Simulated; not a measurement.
# Cs4Si2P4, LDA: a self-consistent calculation at fixed positions

Program: an electronic-structure code (development build), plane waves with its own PAW datasets. The cell is a known structure type with other elements put in, at an estimated volume, with no exact symmetry. It was generated, and needn't be a real material.

## Input

Lengths are in Å, energies in eV and positions fractional. Keys for the starting density, mixing and convergence are left out.

```yaml
crystal:
  lattice:
    - [-0.07531346, -0.13386156, 6.33559558]
    - [7.00509212, -3.75962903, 3.16254527]
    - [7.15353756, 3.89808003, -3.33426273]
  atoms:
    - { symbol: Cs, position: [0.324206, 0.030217, 0.674454] }
    - { symbol: Cs, position: [0.660673, 0.978156, 0.322416] }
    - { symbol: Cs, position: [0.171703, 0.702957, 0.029842] }
    - { symbol: Cs, position: [0.839228, 0.337304, 0.972636] }
    - { symbol: Si, position: [0.258083, 0.503095, 0.506639] }
    - { symbol: Si, position: [0.758162, 0.484894, 0.491787] }
    - { symbol: P, position: [0.371157, 0.724515, 0.452761] }
    - { symbol: P, position: [0.628673, 0.260805, 0.533565] }
    - { symbol: P, position: [0.156173, 0.431957, 0.738033] }
    - { symbol: P, position: [0.870681, 0.563873, 0.276606] }
kpoints:
  mp_grid: { grid: [4, 3, 3], shift: [0.5, 0.0, 0.5] }
magnetization:
  spin_polarized: false
scf:
  occupations: { method: fermi_dirac }
  lower_state_search: "off"
hamiltonian:
  pseudopotentials: { kind: paw }
  xc: lda
basis:
  ecutwfc: 420
```

## Result

- Free energy: -26145.6247 eV per cell, -2614.5625 eV per atom (its zero depends on the PAW datasets)
- Energy extrapolated to zero smearing: -26145.6243 eV per cell
- Valence electrons: 64
- k-points at the start of the run: 18
- Spin: not polarised

Electrons near each atom are the smooth valence density's integral over a sphere (radii in Å: Cs 1.40, Si 1.40, P 1.39). The spheres may overlap, only waves up to 11 Å⁻¹ are summed, and the values aren't ionic charges.

| Atom | Electrons |
|---|---|
| Cs 1 | 6.69 |
| Cs 2 | 6.69 |
| Cs 3 | 6.68 |
| Cs 4 | 6.68 |
| Si 5 | 3.72 |
| Si 6 | 3.59 |
| P 7 | 4.57 |
| P 8 | 4.51 |
| P 9 | 4.50 |
| P 10 | 4.65 |

Long-wave Fourier components of the smooth valence density, as its integral over the cell times exp(-iG·r), in electrons:

| h k l | d, Å | Re | Im |
|---|---|---|---|
| 0 1 1 | 7.077 | 6.18 | 0.92 |
| 0 0 1 | 6.691 | -7.92 | -0.49 |
| 0 1 0 | 6.588 | -6.72 | -0.02 |
| 1 0 -1 | 5.830 | 0.89 | -0.53 |
| 1 1 0 | 5.729 | -1.07 | -0.55 |
| 1 1 -1 | 4.946 | -0.36 | -0.92 |
| 1 0 0 | 4.745 | -0.38 | -0.81 |
| 1 0 -2 | 4.114 | 8.92 | 0.57 |
| 0 1 2 | 4.030 | -9.71 | -0.86 |
| 1 2 0 | 3.997 | -7.19 | 2.58 |
| 0 2 1 | 3.963 | -11.4 | 2.41 |
| 1 -1 -1 | 3.951 | -6.42 | -1.86 |
| 1 1 1 | 3.930 | 7.61 | -1.01 |
| 1 -1 -2 | 3.826 | -0.93 | -0.17 |

This state isn't known to be the ground state.
